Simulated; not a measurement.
# Mo4Hg8N16, r2SCAN: a self-consistent calculation at fixed positions

Program: an electronic-structure code (development build), plane waves with its own PAW datasets. The cell is disordered. It was generated, and needn't be a real material.

## Input

Lengths are in Å, energies in eV and positions fractional. Keys for the starting density, mixing and convergence are left out.

```yaml
crystal:
  lattice:
    - [8.924922, -1.69197, -0.321802]
    - [0.384001, 7.311849, -0.674949]
    - [-2.313976, 1.670573, 7.913742]
  atoms:
    - { symbol: Mo, position: [0.771078, 0.382419, 0.340355] }
    - { symbol: Mo, position: [0.34245, 0.749524, 0.133387] }
    - { symbol: Mo, position: [0.012073, 0.221216, 0.178901] }
    - { symbol: Mo, position: [0.53827, 0.553317, 0.941741] }
    - { symbol: Hg, position: [0.112481, 0.138752, 0.868064] }
    - { symbol: Hg, position: [0.305369, 0.010468, 0.391386] }
    - { symbol: Hg, position: [0.935836, 0.826396, 0.656706] }
    - { symbol: Hg, position: [0.164595, 0.539925, 0.769842] }
    - { symbol: Hg, position: [0.442309, 0.404405, 0.384803] }
    - { symbol: Hg, position: [0.725784, 0.486955, 0.695916] }
    - { symbol: Hg, position: [0.661767, 0.162202, 0.920571] }
    - { symbol: Hg, position: [0.443074, 0.173055, 0.115994] }
    - { symbol: "N", position: [0.165744, 0.116941, 0.584962] }
    - { symbol: "N", position: [0.330949, 0.506199, 0.590333] }
    - { symbol: "N", position: [0.092086, 0.384352, 0.484145] }
    - { symbol: "N", position: [0.647526, 0.691374, 0.38184] }
    - { symbol: "N", position: [0.092383, 0.771085, 0.46051] }
    - { symbol: "N", position: [0.328954, 0.964702, 0.829576] }
    - { symbol: "N", position: [0.040592, 0.812716, 0.189366] }
    - { symbol: "N", position: [0.578583, 0.871147, 0.752705] }
    - { symbol: "N", position: [0.502074, 0.710845, 0.534441] }
    - { symbol: "N", position: [0.848419, 0.843284, 0.329033] }
    - { symbol: "N", position: [0.664443, 0.955048, 0.54412] }
    - { symbol: "N", position: [0.854357, 0.592749, 0.042661] }
    - { symbol: "N", position: [0.814346, 0.161643, 0.708689] }
    - { symbol: "N", position: [0.331898, 0.7835, 0.645571] }
    - { symbol: "N", position: [0.375006, 0.259707, 0.754023] }
    - { symbol: "N", position: [0.061957, 0.547797, 0.010987] }
kpoints:
  mp_grid: { grid: [2, 3, 3], shift: [0.0, 0.5, 0.5] }
magnetization:
  spin_polarized: false
scf:
  occupations: { method: methfessel_paxton, width: 0.0299 }
  lower_state_search: "off"
hamiltonian:
  pseudopotentials: { kind: paw }
  xc: r2scan
basis:
  ecutwfc: 500
```

## Result

- Free energy: -136565.3541 eV per cell, -4877.3341 eV per atom (its zero depends on the PAW datasets)
- Energy extrapolated to zero smearing: -136565.3540 eV per cell
- Valence electrons: 296
- k-points at the start of the run: 10
- Spin: not polarised

Electrons near each atom are the smooth valence density's integral over a sphere (radii in Å: Mo 1.40, Hg 1.40, N 1.02). The spheres may overlap, only waves up to 11 Å⁻¹ are summed, and the values aren't ionic charges.

| Atom | Electrons |
|---|---|
| Mo 1 | 11.88 |
| Mo 2 | 11.91 |
| Mo 3 | 11.87 |
| Mo 4 | 11.92 |
| Hg 5 | 18.46 |
| Hg 6 | 18.44 |
| Hg 7 | 18.41 |
| Hg 8 | 18.43 |
| Hg 9 | 18.50 |
| Hg 10 | 18.45 |
| Hg 11 | 18.41 |
| Hg 12 | 18.51 |
| N 13 | 4.20 |
| N 14 | 4.26 |
| N 15 | 4.23 |
| N 16 | 4.25 |
| N 17 | 4.19 |
| N 18 | 4.23 |
| N 19 | 4.13 |
| N 20 | 4.21 |
| N 21 | 4.24 |
| N 22 | 4.13 |
| N 23 | 4.16 |
| N 24 | 4.19 |
| N 25 | 4.25 |
| N 26 | 4.24 |
| N 27 | 4.24 |
| N 28 | 4.26 |

Long-wave Fourier components of the smooth valence density, as its integral over the cell times exp(-iG·r), in electrons:

| h k l | d, Å | Re | Im |
|---|---|---|---|
| 1 0 0 | 8.500 | -15.6 | -19.0 |
| 0 0 1 | 7.898 | -3.60 | 24.8 |
| 0 1 0 | 7.279 | -8.55 | -20.8 |
| 1 0 -1 | 7.075 | 8.64 | -22.8 |
| 1 -1 0 | 5.838 | 8.10 | -33.0 |
| 0 1 1 | 5.509 | -5.83 | -37.1 |
| 1 -1 -1 | 5.461 | -6.47 | 7.35 |
| 1 1 0 | 5.264 | 12.5 | -6.21 |
| 0 1 -1 | 5.209 | 20.5 | -16.5 |
| 1 0 1 | 5.015 | -15.4 | 21.6 |
| 1 1 -1 | 4.758 | 12.5 | 2.41 |
| 2 0 -1 | 4.402 | -24.5 | -1.73 |
| 2 0 0 | 4.250 | -0.08 | -1.95 |
| 1 -1 1 | 4.181 | -36.7 | 13.1 |

This state isn't known to be the ground state.
